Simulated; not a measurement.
# Zn15S16, PBE: a self-consistent calculation at fixed positions

Program: an electronic-structure code (development build), plane waves with its own PAW datasets. The cell is a crystal's, with a point defect. It was generated, and needn't be a real material.

## Input

Lengths are in Å, energies in eV and positions fractional. Keys for the starting density, mixing and convergence are left out.

```yaml
crystal:
  lattice:
    - [-5.39332547, 5.39332547, 5.39332547]
    - [5.39332547, -5.39332547, 5.39332547]
    - [5.39332547, 5.39332547, -5.39332547]
  atoms:
    - { symbol: Zn, position: [0.0, 0.25, 0.75] }
    - { symbol: Zn, position: [0.0, 0.5, 0.5] }
    - { symbol: Zn, position: [0.0, 0.75, 0.25] }
    - { symbol: Zn, position: [0.25, 0.0, 0.75] }
    - { symbol: Zn, position: [0.25, 0.25, 0.5] }
    - { symbol: Zn, position: [0.25, 0.5, 0.25] }
    - { symbol: Zn, position: [0.25, 0.75, 0.0] }
    - { symbol: Zn, position: [0.5, 0.0, 0.5] }
    - { symbol: Zn, position: [0.5, 0.25, 0.25] }
    - { symbol: Zn, position: [0.5, 0.5, 0.0] }
    - { symbol: Zn, position: [0.5, 0.75, 0.75] }
    - { symbol: Zn, position: [0.75, 0.0, 0.25] }
    - { symbol: Zn, position: [0.75, 0.25, 0.0] }
    - { symbol: Zn, position: [0.75, 0.5, 0.75] }
    - { symbol: Zn, position: [0.75, 0.75, 0.5] }
    - { symbol: S, position: [0.258191062, 0.258191062, 0.258191062], spin: 0.25 }
    - { symbol: S, position: [0.25, 0.5, 0.0] }
    - { symbol: S, position: [0.25, 0.75, 0.75] }
    - { symbol: S, position: [0.25, 0.0, 0.5] }
    - { symbol: S, position: [0.5, 0.25, 0.0] }
    - { symbol: S, position: [0.5, 0.5, 0.75] }
    - { symbol: S, position: [0.5, 0.75, 0.5] }
    - { symbol: S, position: [0.5, 0.0, 0.25] }
    - { symbol: S, position: [0.75, 0.25, 0.75] }
    - { symbol: S, position: [0.75, 0.5, 0.5] }
    - { symbol: S, position: [0.75, 0.75, 0.25] }
    - { symbol: S, position: [0.741808938, 0.0, 0.0], spin: 0.25 }
    - { symbol: S, position: [0.0, 0.25, 0.5] }
    - { symbol: S, position: [0.0, 0.5, 0.25] }
    - { symbol: S, position: [0.0, 0.741808938, 0.0], spin: 0.25 }
    - { symbol: S, position: [0.0, 0.0, 0.741808938], spin: 0.25 }
kpoints:
  mp_grid: { grid: [3, 3, 3], shift: [0.0, 0.0, 0.0] }
magnetization:
  spin_polarized: true
scf:
  occupations: { method: fermi_dirac }
hamiltonian:
  pseudopotentials: { kind: paw }
  xc: pbe
basis:
  ecutwfc: 420
total_charge: -1
```

## Result

- Free energy: -64235.1776 eV per cell, -2072.1025 eV per atom (its zero depends on the PAW datasets)
- Energy extrapolated to zero smearing: -64235.0732 eV per cell
- Valence electrons: 277
- k-points at the start of the run: 4
- Spin: collinear, with every site's spin moment under 0.01 μB

Electrons near each atom are the smooth valence density's integral over a sphere (radii in Å: Zn 1.40, S 1.32). The spheres may overlap, only waves up to 11 Å⁻¹ are summed, and the values aren't ionic charges.

| Atom | Electrons |
|---|---|
| Zn 1 | 11.52 |
| Zn 2 | 11.50 |
| Zn 3 | 11.52 |
| Zn 4 | 11.52 |
| Zn 5 | 11.52 |
| Zn 6 | 11.52 |
| Zn 7 | 11.52 |
| Zn 8 | 11.50 |
| Zn 9 | 11.52 |
| Zn 10 | 11.50 |
| Zn 11 | 11.52 |
| Zn 12 | 11.52 |
| Zn 13 | 11.52 |
| Zn 14 | 11.52 |
| Zn 15 | 11.52 |
| S 16 | 5.38 |
| S 17 | 5.48 |
| S 18 | 5.48 |
| S 19 | 5.48 |
| S 20 | 5.48 |
| S 21 | 5.48 |
| S 22 | 5.48 |
| S 23 | 5.48 |
| S 24 | 5.48 |
| S 25 | 5.48 |
| S 26 | 5.48 |
| S 27 | 5.38 |
| S 28 | 5.48 |
| S 29 | 5.48 |
| S 30 | 5.38 |
| S 31 | 5.38 |

Long-wave Fourier components of the smooth valence density, as its integral over the cell times exp(-iG·r), in electrons:

| h k l | d, Å | Re | Im |
|---|---|---|---|
| 0 0 1 | 7.627 | -11.5 | 0.00 |
| 0 1 0 | 7.627 | -11.5 | 0.00 |
| 0 1 -1 | 7.627 | -11.5 | 0.00 |
| 1 0 0 | 7.627 | -11.5 | 0.00 |
| 1 0 -1 | 7.627 | -11.5 | 0.00 |
| 1 -1 0 | 7.627 | -11.5 | 0.00 |
| 1 1 -1 | 5.393 | -11.4 | 0.00 |
| 1 -1 1 | 5.393 | -11.4 | 0.00 |
| 1 -1 -1 | 5.393 | -11.4 | 0.00 |
| 0 1 1 | 4.404 | -10.2 | 0.54 |
| 0 1 -2 | 4.404 | -10.2 | 0.54 |
| 0 2 -1 | 4.404 | -10.2 | -0.54 |
| 1 0 1 | 4.404 | -10.2 | 0.54 |
| 1 0 -2 | 4.404 | -10.2 | 0.54 |

This state isn't known to be the ground state.
